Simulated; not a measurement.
# O8La4BiY, r2SCAN: a self-consistent calculation at fixed positions

Program: an electronic-structure code (development build), plane waves with its own PAW datasets. The cell is a known structure type with other elements put in, at an estimated volume. It was generated, and needn't be a real material.

## Input

Lengths are in Å, energies in eV and positions fractional. Keys for the starting density, mixing and convergence are left out.

```yaml
crystal:
  lattice:
    - [-5.961102, 0.0, 0.0]
    - [0.0, -5.954797, 0.0]
    - [0.0, 2.977399, 6.441626]
  atoms:
    - { symbol: O, position: [0.747, 0.7532, 0.0] }
    - { symbol: O, position: [0.253, 0.2468, 0.0] }
    - { symbol: O, position: [0.747, 0.2468, 0.0] }
    - { symbol: O, position: [0.253, 0.7532, 0.0] }
    - { symbol: La, position: [0.0, 0.14907, 0.29814] }
    - { symbol: La, position: [0.0, 0.85093, 0.70186] }
    - { symbol: La, position: [0.5, 0.35036, 0.70072] }
    - { symbol: La, position: [0.5, 0.64964, 0.29928] }
    - { symbol: Bi, position: [0.5, 0.0, 0.0] }
    - { symbol: O, position: [0.7508, 0.0, 0.5] }
    - { symbol: O, position: [0.2492, 0.5, 0.5] }
    - { symbol: O, position: [0.2492, 0.0, 0.5] }
    - { symbol: O, position: [0.7508, 0.5, 0.5] }
    - { symbol: "Y", position: [0.0, 0.5, 0.0] }
kpoints:
  mp_grid: { grid: [3, 4, 3], shift: [0.5, 0.5, 0.0] }
magnetization:
  spin_polarized: false
scf:
  occupations: { method: gaussian, width: 0.0194 }
  lower_state_search: "off"
hamiltonian:
  pseudopotentials: { kind: paw }
  xc: r2scan
basis:
  ecutwfc: 500
```

## Result

- Free energy: -45898.3539 eV per cell, -3278.4538 eV per atom (its zero depends on the PAW datasets)
- Energy extrapolated to zero smearing: -45898.3531 eV per cell
- Valence electrons: 118
- k-points at the start of the run: 12
- Spin: not polarised

Electrons near each atom are the smooth valence density's integral over a sphere (radii in Å: O 0.95, La 1.40, Bi 1.40, Y 1.40). The spheres may overlap, only waves up to 11 Å⁻¹ are summed, and the values aren't ionic charges.

| Atom | Electrons |
|---|---|
| O 1 | 5.78 |
| O 2 | 5.78 |
| O 3 | 5.78 |
| O 4 | 5.78 |
| La 5 | 8.17 |
| La 6 | 8.17 |
| La 7 | 8.15 |
| La 8 | 8.15 |
| Bi 9 | 13.35 |
| O 10 | 5.67 |
| O 11 | 5.67 |
| O 12 | 5.67 |
| O 13 | 5.67 |
| Y 14 | 9.32 |

Long-wave Fourier components of the smooth valence density, as its integral over the cell times exp(-iG·r), in electrons:

| h k l | d, Å | Re | Im |
|---|---|---|---|
| 0 0 1 | 6.442 | 11.3 | 0.00 |
| 1 0 0 | 5.961 | -4.21 | 0.00 |
| 0 1 0 | 5.405 | 4.28 | 0.00 |
| 0 1 -1 | 5.405 | 4.28 | 0.00 |
| 1 0 1 | 4.375 | -3.74 | 0.00 |
| 1 0 -1 | 4.375 | -3.74 | 0.00 |
| 1 1 0 | 4.004 | -3.10 | 0.00 |
| 1 -1 0 | 4.004 | -3.10 | 0.00 |
| 1 1 -1 | 4.004 | -3.10 | 0.00 |
| 1 -1 1 | 4.004 | -3.10 | 0.00 |
| 0 1 1 | 3.483 | 3.00 | 0.00 |
| 0 1 -2 | 3.483 | 3.00 | 0.00 |
| 0 0 2 | 3.221 | 37.7 | 0.00 |
| 1 1 1 | 3.007 | -28.6 | 0.00 |

This state isn't known to be the ground state.
